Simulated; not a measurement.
# Rh3Cr3As3, r2SCAN with spin-orbit coupling: a self-consistent calculation at fixed positions

Program: an electronic-structure code (development build), plane waves with its own PAW datasets. The cell is strained, with displaced atoms. It was generated, and needn't be a real material.

## Input

Lengths are in Å, energies in eV and positions fractional. Keys for the starting density, mixing and convergence are left out.

```yaml
crystal:
  lattice:
    - [6.103047, -0.127123, -0.029234]
    - [-3.161616, 5.426246, 0.006065]
    - [-0.017025, -0.005751, 3.731461]
  atoms:
    - { symbol: Rh, position: [0.253782, 0.988971, 0.974625] }
    - { symbol: Rh, position: [0.72601, 0.739512, 0.005869] }
    - { symbol: Rh, position: [0.995733, 0.267296, 0.025046] }
    - { symbol: Cr, position: [0.582728, 0.994375, 0.494532] }
    - { symbol: Cr, position: [0.418081, 0.414005, 0.514267] }
    - { symbol: Cr, position: [0.987788, 0.567234, 0.491517] }
    - { symbol: As, position: [0.994713, 0.980908, 0.498105] }
    - { symbol: As, position: [0.326505, 0.652102, 0.995811] }
    - { symbol: As, position: [0.67043, 0.345377, 0.012055] }
kpoints:
  mp_grid: { grid: [4, 4, 5], shift: [0.0, 0.0, 0.5] }
magnetization:
  noncollinear: true
  spin_orbit: true
scf:
  occupations: { method: methfessel_paxton, width: 0.0721 }
hamiltonian:
  pseudopotentials: { kind: paw_fr }
  xc: r2scan
basis:
  ecutwfc: 500
```

## Result

- Free energy: -43954.1095 eV per cell, -4883.7899 eV per atom (its zero depends on the PAW datasets)
- Energy extrapolated to zero smearing: -43954.1097 eV per cell
- Valence electrons: 138
- k-points at the start of the run: 42
- Spin: spinor wavefunctions, with every site's spin moment under 0.01 μB

Electrons near each atom are the smooth valence density's integral over a sphere (radii in Å: Rh 1.40, Cr 1.40, As 1.40). The spheres may overlap, only waves up to 11 Å⁻¹ are summed, and the values aren't ionic charges.

| Atom | Electrons |
|---|---|
| Rh 1 | 16.76 |
| Rh 2 | 16.95 |
| Rh 3 | 16.85 |
| Cr 4 | 13.34 |
| Cr 5 | 13.42 |
| Cr 6 | 13.50 |
| As 7 | 14.80 |
| As 8 | 15.09 |
| As 9 | 14.93 |

Long-wave Fourier components of the smooth valence density, as its integral over the cell times exp(-iG·r), in electrons:

| h k l | d, Å | Re | Im |
|---|---|---|---|
| 1 -1 0 | 5.398 | 3.43 | 0.31 |
| 0 1 0 | 5.359 | 0.68 | 1.65 |
| 1 0 0 | 5.209 | 3.72 | 1.51 |
| 0 0 1 | 3.731 | 16.7 | -1.11 |
| 1 -2 0 | 3.140 | 7.82 | -8.87 |
| 1 -1 -1 | 3.079 | -6.62 | 0.18 |
| 0 1 -1 | 3.067 | -4.00 | -1.25 |
| 1 -1 1 | 3.060 | -1.62 | 2.91 |
| 0 1 1 | 3.057 | -7.21 | 1.81 |
| 2 -1 0 | 3.050 | 3.37 | 4.35 |
| 1 0 -1 | 3.047 | -7.66 | 1.59 |
| 1 1 0 | 3.029 | 6.41 | -6.32 |
| 1 0 1 | 3.019 | -0.22 | -3.49 |
| 2 -2 0 | 2.699 | 6.12 | -1.75 |

A later search on this cell and these settings reached a state 375 meV per atom lower, so the state above isn't the ground state.
